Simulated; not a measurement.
# Ge3LaCo, PBE: a self-consistent calculation at fixed positions

Program: an electronic-structure code (development build), plane waves with its own PAW datasets. The cell is a slab in vacuum. It was generated, and needn't be a real material.

## Input

Lengths are in Å, energies in eV and positions fractional. Keys for the starting density, mixing and convergence are left out.

```yaml
crystal:
  lattice:
    - [4.251823, 0.0, 0.0]
    - [-0.001234, 4.272845, 0.0]
    - [0.0, 0.0, 21.19945222]
  atoms:
    - { symbol: Ge, position: [0.804017, 0.79374, 0.40095376] }
    - { symbol: La, position: [0.795956, 0.789445, 0.59904624] }
    - { symbol: Ge, position: [0.79862, 0.297719, 0.47517011] }
    - { symbol: Ge, position: [0.302587, 0.79872, 0.47756166] }
    - { symbol: Co, position: [0.30812, 0.287653, 0.52258508] }
kpoints:
  mp_grid: { grid: [4, 4, 1], shift: [0.0, 0.5, 0.0] }
magnetization:
  spin_polarized: false
scf:
  occupations: { method: fermi_dirac }
  lower_state_search: "off"
hamiltonian:
  pseudopotentials: { kind: paw }
  xc: pbe
efield:
  axis: 3
  dipole_correction: true
basis:
  ecutwfc: 420
```

## Result

- Free energy: -24260.1501 eV per cell, -4852.0300 eV per atom (its zero depends on the PAW datasets)
- Energy extrapolated to zero smearing: -24260.0769 eV per cell
- Valence electrons: 70
- k-points at the start of the run: 8
- Spin: not polarised

Electrons near each atom are the smooth valence density's integral over a sphere (radii in Å: Ge 1.40, La 1.40, Co 1.39). The spheres may overlap, only waves up to 11 Å⁻¹ are summed, and the values aren't ionic charges.

| Atom | Electrons |
|---|---|
| Ge 1 | 12.73 |
| La 2 | 8.10 |
| Ge 3 | 13.08 |
| Ge 4 | 13.09 |
| Co 5 | 16.87 |

Long-wave Fourier components of the smooth valence density, as the integral over the cell of the density times exp(-iG·r), in electrons:

| h k l | d, Å | Re | Im |
|---|---|---|---|
| 0 0 1 | 21.200 | -64.1 | -3.59 |
| 0 0 2 | 10.600 | 49.3 | 6.62 |
| 0 0 3 | 7.066 | -31.7 | -8.24 |
| 0 0 4 | 5.300 | 17.5 | 7.88 |
| 0 1 0 | 4.273 | 1.24 | 2.66 |
| 1 0 0 | 4.252 | 0.02 | 2.99 |
| 0 0 5 | 4.240 | -10.0 | -5.80 |
| 0 1 1 | 4.189 | 4.39 | -1.01 |
| 0 1 -1 | 4.189 | -5.21 | 1.73 |
| 1 0 1 | 4.169 | 5.92 | -1.92 |
| 1 0 -1 | 4.169 | -3.99 | 1.96 |
| 0 1 2 | 3.963 | -10.1 | -5.56 |
| 0 1 -2 | 3.963 | 6.73 | -10.3 |
| 1 0 2 | 3.946 | -12.1 | -4.19 |

This state isn't known to be the ground state. Spin polarisation was switched off, and a magnetic state may lie much lower.
